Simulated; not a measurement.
# CsSb, PBE: a self-consistent calculation at fixed positions

Program: an electronic-structure code (development build), plane waves with its own PAW datasets. The cell is a known structure type with other elements put in, at an estimated volume. It was generated, and needn't be a real material.

## Input

Lengths are in Å, energies in eV and positions fractional. Keys for the starting density, mixing and convergence are left out.

```yaml
crystal:
  lattice:
    - [0.0, 3.2915, 3.2915]
    - [3.2915, 0.0, 3.2915]
    - [3.2915, 3.2915, 0.0]
  atoms:
    - { symbol: Cs, position: [0.0, 0.0, 0.0] }
    - { symbol: Sb, position: [0.5, 0.5, 0.5] }
kpoints:
  mp_grid: { grid: [5, 5, 5], shift: [0.0, 0.0, 0.0] }
magnetization:
  spin_polarized: false
scf:
  occupations: { method: gaussian, width: 0.0896 }
  lower_state_search: "off"
hamiltonian:
  pseudopotentials: { kind: paw }
  xc: pbe
basis:
  ecutwfc: 420
```

## Result

- Free energy: -12153.3260 eV per cell, -6076.6630 eV per atom (its zero depends on the PAW datasets)
- Energy extrapolated to zero smearing: -12153.3188 eV per cell
- Valence electrons: 24
- k-points at the start of the run: 10
- Spin: not polarised

Electrons near each atom are the smooth valence density's integral over a sphere (radii in Å: Cs 1.40, Sb 1.40). The spheres may overlap, only waves up to 11 Å⁻¹ are summed, and the values aren't ionic charges.

| Atom | Electrons |
|---|---|
| Cs 1 | 6.76 |
| Sb 2 | 13.11 |

Long-wave Fourier components of the smooth valence density, as its integral over the cell times exp(-iG·r), in electrons:

| h k l | d, Å | Re | Im |
|---|---|---|---|
| 0 0 1 | 3.801 | -6.16 | 0.00 |
| 0 1 0 | 3.801 | -6.16 | 0.00 |
| 1 0 0 | 3.801 | -6.16 | 0.00 |
| 1 1 1 | 3.801 | -6.16 | 0.00 |
| 0 1 1 | 3.292 | 13.1 | 0.00 |
| 1 0 1 | 3.292 | 13.1 | 0.00 |
| 1 1 0 | 3.292 | 13.1 | 0.00 |
| 0 1 -1 | 2.327 | 8.34 | 0.00 |
| 1 0 -1 | 2.327 | 8.34 | 0.00 |
| 1 1 2 | 2.327 | 8.34 | 0.00 |
| 1 2 1 | 2.327 | 8.34 | 0.00 |
| 1 -1 0 | 2.327 | 8.34 | 0.00 |
| 2 1 1 | 2.327 | 8.34 | 0.00 |
| 0 1 2 | 1.985 | -5.19 | 0.00 |

This state isn't known to be the ground state.
